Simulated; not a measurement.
# SrFe2As2, HSE06: a self-consistent calculation at fixed positions

Program: an electronic-structure code (development build), plane waves with its own PAW datasets. The cell is strained, with displaced atoms. It was generated, and needn't be a real material.

## Input

Lengths are in Å, energies in eV and positions fractional. Keys for the starting density, mixing and convergence are left out.

```yaml
crystal:
  lattice:
    - [-2.741663, 2.809095, 0.016227]
    - [0.01077, 2.856148, 6.139103]
    - [2.68192, 2.748693, 0.053101]
  atoms:
    - { symbol: Sr, position: [0.971803, 0.006791, 0.014207], spin: 0.0 }
    - { symbol: Fe, position: [0.737579, 0.498158, 0.230456], spin: 4.0 }
    - { symbol: Fe, position: [0.240118, 0.466044, 0.793694], spin: -4.0 }
    - { symbol: As, position: [0.603823, 0.706181, 0.65225], spin: 0.0 }
    - { symbol: As, position: [0.394987, 0.258407, 0.354414], spin: 0.0 }
kpoints:
  mp_grid: { grid: [5, 3, 5], shift: [0, 0, 0] }
magnetization:
  spin_polarized: true
scf:
  occupations: { method: fermi_dirac }
hamiltonian:
  pseudopotentials: { kind: paw }
  xc: hse06
basis:
  ecutwfc: 420
```

## Result

- Free energy: -22221.3185 eV per cell, -4444.2637 eV per atom (its zero depends on the PAW datasets)
- Energy extrapolated to zero smearing: -22221.3037 eV per cell
- Valence electrons: 72
- k-points at the start of the run: 38
- Spin: collinear
- Total spin moment of the cell: about 0.0 μB

Electrons near each atom are the smooth valence density's integral over a sphere (radii in Å: Sr 1.40, Fe 1.40, As 1.40). The spheres may overlap, only waves up to 11 Å⁻¹ are summed, and the values aren't ionic charges. The spin moments are the program's own, from other spheres that don't overlap.

| Atom | Electrons | Spin moment, μB |
|---|---|---|
| Sr 1 | 8.08 | 0.01 |
| Fe 2 | 15.92 | 2.81 |
| Fe 3 | 15.94 | -2.80 |
| As 4 | 14.54 | -0.03 |
| As 5 | 14.64 | -0.02 |

Long-wave Fourier components of the smooth valence density, as its integral over the cell times exp(-iG·r), in electrons:

| h k l | d, Å | Re | Im |
|---|---|---|---|
| 0 1 0 | 6.103 | -25.3 | -4.12 |
| 1 1 0 | 3.744 | -7.36 | -0.89 |
| 1 0 0 | 3.727 | -12.7 | 0.95 |
| 0 1 1 | 3.690 | -12.7 | -2.31 |
| 0 0 1 | 3.633 | -2.83 | -0.63 |
| 0 2 0 | 3.051 | 7.66 | 0.35 |
| 1 2 0 | 2.836 | 26.3 | 5.75 |
| 0 2 1 | 2.831 | 19.7 | 2.46 |
| 1 -1 0 | 2.813 | 20.5 | -0.69 |
| 1 1 1 | 2.778 | 1.50 | -0.35 |
| 0 1 -1 | 2.755 | 14.6 | 1.19 |
| 1 0 -1 | 2.711 | 1.14 | -1.54 |
| 1 2 1 | 2.553 | 18.6 | 3.40 |
| 1 0 1 | 2.504 | 23.1 | 0.21 |

This state isn't known to be the ground state.
